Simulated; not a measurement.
# Eu2Co2O6, PBE +U: a self-consistent calculation at fixed positions

Program: an electronic-structure code (development build), plane waves with its own PAW datasets. The cell is a known structure type with other elements put in, at an estimated volume. It was generated, and needn't be a real material.

## Input

Lengths are in Å, energies in eV and positions fractional. Keys for the starting density, mixing and convergence are left out.

```yaml
crystal:
  lattice:
    - [-2.77557214, 3.92381621, 2.78363876]
    - [5.55114327, 0.0, 0.0]
    - [2.77557214, 3.92381621, -2.78363876]
  atoms:
    - { symbol: Eu, position: [0.2483, 0.9983, 0.2517], spin: 7.0 }
    - { symbol: Eu, position: [0.7517, 0.0017, 0.7483], spin: 7.0 }
    - { symbol: Co, position: [0.5, 0.5, 0.5], spin: 3.0 }
    - { symbol: Co, position: [0.0, 0.5, 0.0], spin: 3.0 }
    - { symbol: O, position: [0.716, 0.466, 0.784] }
    - { symbol: O, position: [0.284, 0.534, 0.216] }
    - { symbol: O, position: [0.23, 0.5, 0.73] }
    - { symbol: O, position: [0.77, 0.0, 0.27] }
    - { symbol: O, position: [0.77, 0.5, 0.27] }
    - { symbol: O, position: [0.23, 0.0, 0.73] }
kpoints:
  mp_grid: { grid: [4, 5, 4], shift: [0.0, 0.0, 0.0] }
magnetization:
  spin_polarized: true
scf:
  occupations: { method: fermi_dirac, width: 0.0172 }
hamiltonian:
  pseudopotentials: { kind: paw }
  xc: pbe
  hubbard:
    projectors: all-electron-ortho-atomic
    sites: [{ species: Co, l: d, u_eff: 6.38 }]
    double_counting: amf
basis:
  ecutwfc: 420
```

## Result

- Free energy: -31199.7842 eV per cell, -3119.9784 eV per atom (its zero depends on the PAW datasets)
- Energy extrapolated to zero smearing: -31199.7795 eV per cell
- Valence electrons: 104
- k-points at the start of the run: 42 (the crystal's symmetry wasn't imposed)
- Spin: collinear
- Total spin moment of the cell: about 12.0 μB

Electrons near each atom are the smooth valence density's integral over a sphere (radii in Å: Eu 1.40, Co 1.39, O 0.95). The spheres may overlap, only waves up to 11 Å⁻¹ are summed, and the values aren't ionic charges. The spin moments are the program's own, from other spheres that don't overlap.

| Atom | Electrons | Spin moment, μB |
|---|---|---|
| Eu 1 | 14.53 | 6.26 |
| Eu 2 | 14.53 | 6.26 |
| Co 3 | 17.13 | 0.05 |
| Co 4 | 17.13 | 0.05 |
| O 5 | 5.65 | -0.15 |
| O 6 | 5.65 | -0.15 |
| O 7 | 5.65 | -0.14 |
| O 8 | 5.65 | -0.14 |
| O 9 | 5.65 | -0.14 |
| O 10 | 5.65 | -0.14 |

Long-wave Fourier components of the smooth valence density, as the integral over the cell of the density times exp(-iG·r), in electrons:

| h k l | d, Å | Re | Im |
|---|---|---|---|
| 0 0 1 | 4.541 | -0.69 | 0.00 |
| 1 0 0 | 4.541 | 0.69 | 0.00 |
| 1 -1 -1 | 3.931 | -14.2 | 0.00 |
| 0 1 0 | 3.931 | -14.2 | 0.00 |
| 1 0 1 | 3.924 | 13.7 | 0.00 |
| 1 0 -1 | 2.784 | 32.2 | 0.00 |
| 0 1 2 | 2.777 | -33.2 | 0.00 |
| 2 -1 0 | 2.777 | -33.1 | 0.00 |
| 1 1 1 | 2.777 | -33.2 | 0.00 |
| 1 -1 1 | 2.777 | -33.1 | 0.00 |
| 1 -2 -1 | 2.776 | 32.9 | 0.00 |
| 1 -1 -2 | 2.372 | -3.42 | 0.00 |
| 2 -1 -1 | 2.372 | 3.42 | 0.00 |
| 0 1 -1 | 2.372 | -3.42 | 0.00 |

This state isn't known to be the ground state.
